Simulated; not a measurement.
# Ge2Ag2La2, r2SCAN: a self-consistent calculation at fixed positions

Program: an electronic-structure code (development build), plane waves with its own PAW datasets. The cell is strained, with displaced atoms. It was generated, and needn't be a real material.

## Input

Lengths are in Å, energies in eV and positions fractional. Keys for the starting density, mixing and convergence are left out.

```yaml
crystal:
  lattice:
    - [2.201405, 3.807276, 0.144707]
    - [-2.323502, 3.877769, 0.101981]
    - [0.074013, 0.246719, 7.958945]
  atoms:
    - { symbol: Ge, position: [0.26344, 0.323588, 0.479783] }
    - { symbol: Ge, position: [0.631525, 0.662463, 0.965735] }
    - { symbol: Ag, position: [0.317821, 0.370981, 0.980885] }
    - { symbol: Ag, position: [0.677885, 0.672811, 0.499994] }
    - { symbol: La, position: [0.974778, 0.994255, 0.253277] }
    - { symbol: La, position: [0.077275, 0.971759, 0.774954] }
kpoints:
  mp_grid: { grid: [5, 5, 3], shift: [0.5, 0.0, 0.0] }
magnetization:
  spin_polarized: false
scf:
  occupations: { method: fermi_dirac }
  lower_state_search: "off"
hamiltonian:
  pseudopotentials: { kind: paw }
  xc: r2scan
basis:
  ecutwfc: 500
```

## Result

- Free energy: -36345.5217 eV per cell, -6057.5869 eV per atom (its zero depends on the PAW datasets)
- Energy extrapolated to zero smearing: -36345.5055 eV per cell
- Valence electrons: 88
- k-points at the start of the run: 38
- Spin: not polarised

Electrons near each atom are the smooth valence density's integral over a sphere (radii in Å: Ge 1.40, Ag 1.40, La 1.40). The spheres may overlap, only waves up to 11 Å⁻¹ are summed, and the values aren't ionic charges.

| Atom | Electrons |
|---|---|
| Ge 1 | 13.24 |
| Ge 2 | 13.33 |
| Ag 3 | 18.37 |
| Ag 4 | 18.35 |
| La 5 | 8.17 |
| La 6 | 8.33 |

Long-wave Fourier components of the smooth valence density, as the integral over the cell of the density times exp(-iG·r), in electrons:

| h k l | d, Å | Re | Im |
|---|---|---|---|
| 0 0 1 | 7.946 | 0.91 | 3.19 |
| 0 0 2 | 3.973 | 38.8 | 13.2 |
| 0 1 0 | 3.952 | -16.4 | 3.17 |
| 1 0 0 | 3.842 | -10.3 | -4.85 |
| 1 1 0 | 3.835 | -15.7 | -3.78 |
| 0 1 1 | 3.560 | -5.81 | -5.84 |
| 1 1 1 | 3.543 | 13.8 | 8.17 |
| 1 0 1 | 3.527 | -3.55 | -10.2 |
| 0 1 -1 | 3.518 | -0.44 | -2.17 |
| 1 0 -1 | 3.394 | -6.59 | -4.69 |
| 1 1 -1 | 3.371 | 5.94 | 8.41 |
| 1 1 2 | 2.851 | -28.3 | -4.99 |
| 1 0 2 | 2.832 | -20.6 | -4.57 |
| 0 1 2 | 2.823 | -28.4 | -3.22 |

This state isn't known to be the ground state.
